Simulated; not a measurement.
# Ba2Al2Ge2H2, PBE: a self-consistent calculation at fixed positions

Program: an electronic-structure code (development build), plane waves with its own PAW datasets. The cell is strained, with displaced atoms. It was generated, and needn't be a real material.

## Input

Lengths are in Å, energies in eV and positions fractional. Keys for the starting density, mixing and convergence are left out.

```yaml
crystal:
  lattice:
    - [6.354683, 3.865997, -0.077272]
    - [-1.995054, 3.652653, -0.024822]
    - [-0.031483, -0.052586, 5.432612]
  atoms:
    - { symbol: Ba, position: [0.007887, 0.977651, 0.011131] }
    - { symbol: Ba, position: [0.504855, 0.497084, 0.978418] }
    - { symbol: Al, position: [0.340118, 0.978695, 0.484011] }
    - { symbol: Al, position: [0.829805, 0.53723, 0.572284] }
    - { symbol: Ge, position: [0.176519, 0.518989, 0.437868] }
    - { symbol: Ge, position: [0.667305, 0.998625, 0.47128] }
    - { symbol: H, position: [0.293873, 0.01602, 0.869798] }
    - { symbol: H, position: [0.819727, 0.48668, 0.865712] }
kpoints:
  mp_grid: { grid: [3, 4, 4], shift: [0.5, 0.0, 0.5] }
magnetization:
  spin_polarized: false
scf:
  occupations: { method: fermi_dirac }
  lower_state_search: "off"
hamiltonian:
  pseudopotentials: { kind: paw }
  xc: pbe
basis:
  ecutwfc: 420
```

## Result

- Free energy: -21598.7889 eV per cell, -2699.8486 eV per atom (its zero depends on the PAW datasets)
- Energy extrapolated to zero smearing: -21598.7867 eV per cell
- Valence electrons: 56
- k-points at the start of the run: 24
- Spin: not polarised

Electrons near each atom are the smooth valence density's integral over a sphere (radii in Å: Ba 1.40, Al 1.40, Ge 1.40, H 0.66). The spheres may overlap, only waves up to 11 Å⁻¹ are summed, and the values aren't ionic charges.

| Atom | Electrons |
|---|---|
| Ba 1 | 7.43 |
| Ba 2 | 7.40 |
| Al 3 | 2.21 |
| Al 4 | 2.35 |
| Ge 5 | 13.11 |
| Ge 6 | 13.16 |
| H 7 | 0.65 |
| H 8 | 0.73 |

Long-wave Fourier components of the smooth valence density, as its integral over the cell times exp(-iG·r), in electrons:

| h k l | d, Å | Re | Im |
|---|---|---|---|
| 1 0 0 | 7.429 | -0.67 | -0.52 |
| 0 0 1 | 5.431 | -12.2 | -4.48 |
| 1 0 -1 | 4.427 | 3.99 | 1.26 |
| 1 0 1 | 4.344 | -1.64 | -2.12 |
| 0 1 0 | 4.157 | 0.09 | 2.44 |
| 2 0 0 | 3.715 | -4.88 | -16.0 |
| 1 1 0 | 3.702 | -1.39 | 16.9 |
| 1 -1 0 | 3.558 | -3.53 | 14.1 |
| 0 1 -1 | 3.318 | -1.30 | -1.92 |
| 0 1 1 | 3.284 | -0.14 | -0.26 |
| 2 0 -1 | 3.095 | 22.9 | 12.5 |
| 1 1 -1 | 3.087 | 8.99 | -18.7 |
| 2 0 1 | 3.038 | 11.6 | 17.2 |
| 1 1 1 | 3.032 | 21.2 | -14.9 |

This state isn't known to be the ground state.
